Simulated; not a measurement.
# Si2Rh4Ce2, PBE: a self-consistent calculation at fixed positions

Program: an electronic-structure code (development build), plane waves with its own PAW datasets. The cell is strained, with displaced atoms. It was generated, and needn't be a real material.

## Input

Lengths are in Å, energies in eV and positions fractional. Keys for the starting density, mixing and convergence are left out.

```yaml
crystal:
  lattice:
    - [3.916954, -0.096623, 0.058126]
    - [2.170428, -8.879358, -0.175955]
    - [-0.058502, -0.094068, -4.048621]
  atoms:
    - { symbol: Si, position: [0.306799, 0.364628, 0.804215] }
    - { symbol: Si, position: [0.682124, 0.624759, 0.249949] }
    - { symbol: Rh, position: [0.721354, 0.495082, 0.74597] }
    - { symbol: Rh, position: [0.300787, 0.452373, 0.24963] }
    - { symbol: Ce, position: [0.07752, 0.78965, 0.7598] }
    - { symbol: Ce, position: [0.904788, 0.199303, 0.230926] }
    - { symbol: Rh, position: [0.487597, 0.07796, 0.769012] }
    - { symbol: Rh, position: [0.572066, 0.897391, 0.264515] }
kpoints:
  mp_grid: { grid: [5, 2, 5], shift: [0.0, 0.0, 0.5] }
magnetization:
  spin_polarized: true
scf:
  occupations: { method: fermi_dirac, width: 0.1274 }
hamiltonian:
  pseudopotentials: { kind: paw }
  xc: pbe
basis:
  ecutwfc: 420
```

## Result

- Free energy: -40040.2599 eV per cell, -5005.0325 eV per atom (its zero depends on the PAW datasets)
- Energy extrapolated to zero smearing: -40039.9790 eV per cell
- Valence electrons: 100
- k-points at the start of the run: 26
- Spin: collinear, with every site's spin moment under 0.01 μB

Electrons near each atom are the smooth valence density's integral over a sphere (radii in Å: Si 1.40, Rh 1.40, Ce 1.40). The spheres may overlap, only waves up to 11 Å⁻¹ are summed, and the values aren't ionic charges.

| Atom | Electrons |
|---|---|
| Si 1 | 4.84 |
| Si 2 | 3.95 |
| Rh 3 | 16.83 |
| Rh 4 | 16.92 |
| Ce 5 | 9.40 |
| Ce 6 | 9.42 |
| Rh 7 | 16.40 |
| Rh 8 | 16.46 |

Long-wave Fourier components of the smooth valence density, as its integral over the cell times exp(-iG·r), in electrons:

| h k l | d, Å | Re | Im |
|---|---|---|---|
| 0 1 0 | 8.816 | -3.19 | -3.09 |
| 0 2 0 | 4.408 | 23.2 | 9.41 |
| 0 0 1 | 4.044 | 2.04 | -0.12 |
| 1 1 0 | 3.860 | -13.4 | 3.76 |
| 1 0 0 | 3.780 | -20.7 | 5.57 |
| 0 1 1 | 3.744 | 1.19 | -2.03 |
| 0 1 -1 | 3.611 | -0.15 | -2.36 |
| 1 2 0 | 3.334 | -16.6 | 0.28 |
| 1 -1 0 | 3.184 | -6.49 | 1.96 |
| 0 2 1 | 3.053 | 17.1 | 2.58 |
| 0 3 0 | 2.939 | -24.8 | -10.4 |
| 0 2 -1 | 2.912 | -17.9 | -6.07 |
| 1 1 -1 | 2.821 | -6.93 | -0.88 |
| 1 0 -1 | 2.818 | 8.82 | -1.70 |

This state isn't known to be the ground state. An open f shell has many self-consistent states, and a run often ends in a higher one.
